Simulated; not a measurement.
# Cd2Ni4S8Se, r2SCAN +U: a self-consistent calculation at fixed positions

Program: an electronic-structure code (development build), plane waves with its own PAW datasets. The cell is a crystal's, with a point defect. It was generated, and needn't be a real material.

## Input

Lengths are in Å, energies in eV and positions fractional. Keys for the starting density, mixing and convergence are left out.

```yaml
crystal:
  lattice:
    - [-0.008303, 5.275524, 5.220969]
    - [5.216057, 0.017132, 5.195534]
    - [5.230663, 5.264695, 0.002526]
  atoms:
    - { symbol: Cd, position: [0.122586, 0.113261, 0.140237] }
    - { symbol: Cd, position: [0.869331, 0.870444, 0.897217] }
    - { symbol: Ni, position: [0.481256, 0.516081, 0.509762] }
    - { symbol: Ni, position: [0.013308, 0.494157, 0.491732] }
    - { symbol: Ni, position: [0.513466, 0.487758, 0.984979] }
    - { symbol: Ni, position: [0.497452, 0.997335, 0.511542] }
    - { symbol: S, position: [0.262183, 0.254524, 0.251091] }
    - { symbol: S, position: [0.265705, 0.735219, 0.748548] }
    - { symbol: S, position: [0.268802, 0.264606, 0.700064] }
    - { symbol: S, position: [0.744834, 0.284264, 0.738621] }
    - { symbol: S, position: [0.725594, 0.266144, 0.256083] }
    - { symbol: S, position: [0.740338, 0.742222, 0.751113] }
    - { symbol: S, position: [0.262719, 0.690681, 0.254709] }
    - { symbol: S, position: [0.746841, 0.725189, 0.279704] }
    - { symbol: Se, position: [0.086592, 0.055493, 0.831795] }
kpoints:
  mp_grid: { grid: [3, 3, 3], shift: [0.0, 0.5, 0.0] }
magnetization:
  spin_polarized: false
scf:
  occupations: { method: gaussian, width: 0.0511 }
  lower_state_search: "off"
hamiltonian:
  pseudopotentials: { kind: paw }
  xc: r2scan
  hubbard: { projectors: atomic, sites: [{ species: Ni, l: d, u_eff: 6.34 }] }
basis:
  ecutwfc: 500
```

## Result

- Free energy: -52629.9526 eV per cell, -3508.6635 eV per atom (its zero depends on the PAW datasets)
- Energy extrapolated to zero smearing: -52629.9434 eV per cell
- Valence electrons: 176
- k-points at the start of the run: 14
- Spin: not polarised

Electrons near each atom are the smooth valence density's integral over a sphere (radii in Å: Cd 1.40, Ni 1.38, S 1.32, Se 1.40). The spheres may overlap, only waves up to 11 Å⁻¹ are summed, and the values aren't ionic charges.

| Atom | Electrons |
|---|---|
| Cd 1 | 18.93 |
| Cd 2 | 19.19 |
| Ni 3 | 17.43 |
| Ni 4 | 17.47 |
| Ni 5 | 17.42 |
| Ni 6 | 17.35 |
| S 7 | 5.25 |
| S 8 | 5.39 |
| S 9 | 5.54 |
| S 10 | 5.31 |
| S 11 | 5.19 |
| S 12 | 5.21 |
| S 13 | 5.24 |
| S 14 | 5.27 |
| Se 15 | 15.54 |

Eigenvalues of the Hubbard occupation matrices (for one spin):

- Ni 3 3d: 0.75 0.85 0.98 0.98 0.99
- Ni 4 3d: 0.60 0.91 0.99 0.99 0.99
- Ni 5 3d: 0.64 0.87 0.99 0.99 0.99
- Ni 6 3d: 0.66 0.88 0.98 0.99 0.99

Long-wave Fourier components of the smooth valence density, as its integral over the cell times exp(-iG·r), in electrons:

| h k l | d, Å | Re | Im |
|---|---|---|---|
| 1 0 0 | 6.059 | 0.80 | -8.75 |
| 1 1 1 | 6.045 | 26.4 | 5.06 |
| 0 0 1 | 6.042 | -3.85 | 11.9 |
| 0 1 0 | 6.019 | 0.59 | -3.65 |
| 1 0 1 | 5.261 | 12.2 | 7.44 |
| 0 1 1 | 5.228 | 11.4 | 7.64 |
| 1 1 0 | 5.207 | 8.95 | -9.43 |
| 2 1 1 | 3.711 | -19.0 | -3.95 |
| 1 1 2 | 3.711 | -26.0 | 18.1 |
| 1 -1 0 | 3.706 | 42.2 | -0.75 |
| 1 0 -1 | 3.697 | 30.1 | 0.93 |
| 0 1 -1 | 3.691 | 32.8 | -8.74 |
| 1 2 1 | 3.681 | -18.8 | -7.60 |
| 2 0 1 | 3.173 | -35.0 | -0.43 |

This state isn't known to be the ground state.
